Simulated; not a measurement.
# Nd4Cd2Fe4, r2SCAN: a self-consistent calculation at fixed positions

Program: an electronic-structure code (development build), plane waves with its own PAW datasets. The cell is a known structure type with other elements put in, then strained and with its atoms displaced. It was generated, and needn't be a real material.

## Input

Lengths are in Å, energies in eV and positions fractional. Keys for the starting density, mixing and convergence are left out.

```yaml
crystal:
  lattice:
    - [3.859837, 0.088488, 0.110511]
    - [-1.853286, 3.214578, -0.018486]
    - [0.484616, 0.186189, 17.51621]
  atoms:
    - { symbol: Nd, position: [0.98101, 0.980206, 0.389513] }
    - { symbol: Nd, position: [0.995637, 0.993512, 0.892342] }
    - { symbol: Nd, position: [0.01897, 0.025937, 0.108976] }
    - { symbol: Nd, position: [0.030183, 0.048984, 0.611691] }
    - { symbol: Cd, position: [0.678164, 0.332696, 0.247191] }
    - { symbol: Cd, position: [0.330783, 0.631168, 0.756034] }
    - { symbol: Fe, position: [0.644205, 0.28552, 0.494662] }
    - { symbol: Fe, position: [0.348766, 0.674502, 0.996035] }
    - { symbol: Fe, position: [0.659721, 0.33077, 0.003041] }
    - { symbol: Fe, position: [0.309457, 0.66579, 0.499] }
kpoints:
  mp_grid: { grid: [5, 6, 1], shift: [0.0, 0.0, 0.0] }
magnetization:
  spin_polarized: false
scf:
  occupations: { method: gaussian, width: 0.0862 }
  lower_state_search: standard
hamiltonian:
  pseudopotentials: { kind: paw }
  xc: r2scan
basis:
  ecutwfc: 500
```

## Result

- Free energy: -63846.3177 eV per cell, -6384.6318 eV per atom (its zero depends on the PAW datasets)
- Energy extrapolated to zero smearing: -63846.1836 eV per cell
- Valence electrons: 160
- k-points at the start of the run: 16
- Spin: not polarised

Electrons near each atom are the smooth valence density's integral over a sphere (radii in Å: Nd 1.40, Cd 1.40, Fe 1.40). The spheres may overlap, only waves up to 11 Å⁻¹ are summed, and the values aren't ionic charges.

| Atom | Electrons |
|---|---|
| Nd 1 | 11.63 |
| Nd 2 | 11.64 |
| Nd 3 | 11.63 |
| Nd 4 | 11.60 |
| Cd 5 | 18.77 |
| Cd 6 | 18.78 |
| Fe 7 | 16.40 |
| Fe 8 | 16.38 |
| Fe 9 | 16.37 |
| Fe 10 | 16.40 |

Long-wave Fourier components of the smooth valence density, as its integral over the cell times exp(-iG·r), in electrons:

| h k l | d, Å | Re | Im |
|---|---|---|---|
| 0 0 1 | 17.492 | 1.40 | -0.56 |
| 0 0 2 | 8.746 | 33.1 | 2.10 |
| 0 0 3 | 5.831 | -1.94 | -1.41 |
| 0 0 4 | 4.373 | 51.7 | 1.72 |
| 0 0 5 | 3.498 | 3.74 | -2.28 |
| 1 0 0 | 3.384 | -9.38 | -2.23 |
| 1 0 1 | 3.359 | 25.4 | 1.23 |
| 1 0 -1 | 3.286 | -28.6 | 2.24 |
| 0 1 0 | 3.256 | -8.50 | -5.24 |
| 1 -1 0 | 3.251 | -10.0 | 3.04 |
| 1 0 2 | 3.220 | -7.96 | -2.85 |
| 1 -1 1 | 3.218 | -22.4 | 3.66 |
| 0 1 1 | 3.212 | -25.0 | -0.60 |
| 0 1 -1 | 3.189 | 19.5 | 4.57 |

This state isn't known to be the ground state.
